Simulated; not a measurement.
# Ge2NdNi2, PBEsol +U with spin-orbit coupling: a self-consistent calculation at fixed positions

Program: an electronic-structure code (development build), plane waves with its own PAW datasets. The cell is a known structure type with other elements put in, at an estimated volume. It was generated, and needn't be a real material.

## Input

Lengths are in Å, energies in eV and positions fractional. Keys for the starting density, mixing and convergence are left out.

```yaml
crystal:
  lattice:
    - [0.0, 4.140926, 0.0]
    - [4.140926, 0.0, 0.0]
    - [2.070463, 2.070463, -4.936111]
  atoms:
    - { symbol: Ge, position: [0.372, 0.372, 0.256] }
    - { symbol: Ge, position: [0.628, 0.628, 0.744] }
    - { symbol: Nd, position: [0.0, 0.0, 0.0] }
    - { symbol: Ni, position: [0.25, 0.75, 0.5] }
    - { symbol: Ni, position: [0.75, 0.25, 0.5] }
kpoints:
  mp_grid: { grid: [5, 5, 4], shift: [0.0, 0.0, 0.0] }
magnetization:
  noncollinear: true
  spin_orbit: true
scf:
  occupations: { method: fermi_dirac, width: 0.0171 }
hamiltonian:
  pseudopotentials: { kind: paw_fr }
  xc: pbesol
  hubbard:
    projectors: all-electron-ortho-atomic
    sites: [{ species: Nd, l: f, u_eff: 1.18 }]
basis:
  ecutwfc: 420
```

## Result

- Free energy: -27361.7737 eV per cell, -5472.3547 eV per atom (its zero depends on the PAW datasets)
- Energy extrapolated to zero smearing: -27361.7684 eV per cell
- Valence electrons: 78
- k-points at the start of the run: 33
- Spin: spinor wavefunctions, with every site's spin moment under 0.01 μB

Electrons near each atom are the smooth valence density's integral over a sphere (radii in Å: Ge 1.40, Nd 1.40, Ni 1.38). The spheres may overlap, only waves up to 11 Å⁻¹ are summed, and the values aren't ionic charges.

| Atom | Electrons |
|---|---|
| Ge 1 | 13.25 |
| Ge 2 | 13.25 |
| Nd 3 | 11.65 |
| Ni 4 | 17.79 |
| Ni 5 | 17.79 |

Eigenvalues of the Hubbard occupation matrices (spin and orbital together):

- Nd 3 4f: 0.02 0.02 0.02 0.02 0.02 0.02 0.02 0.02 0.04 0.04 0.59 0.59 0.96 0.96

Long-wave Fourier components of the smooth valence density, as its integral over the cell times exp(-iG·r), in electrons:

| h k l | d, Å | Re | Im |
|---|---|---|---|
| 0 0 1 | 4.936 | -22.9 | 0.00 |
| 0 1 0 | 3.819 | -6.71 | 0.00 |
| 0 1 1 | 3.819 | -6.71 | 0.00 |
| 1 0 0 | 3.819 | -6.71 | 0.00 |
| 1 0 1 | 3.819 | -6.71 | 0.00 |
| 1 1 1 | 2.928 | -1.60 | 0.00 |
| 1 -1 0 | 2.928 | -1.61 | 0.00 |
| 0 1 2 | 2.576 | 18.4 | 0.00 |
| 0 1 -1 | 2.576 | 18.4 | 0.00 |
| 1 0 2 | 2.576 | 18.4 | 0.00 |
| 1 0 -1 | 2.576 | 18.4 | 0.00 |
| 1 1 0 | 2.518 | 29.1 | 0.00 |
| 1 1 2 | 2.518 | 29.1 | 0.00 |
| 1 -1 1 | 2.518 | 29.1 | 0.00 |

A later search on this cell and these settings reached a state 342 meV per atom lower, so the state above isn't the ground state. An open f shell has many self-consistent states, and a run often ends in a higher one.
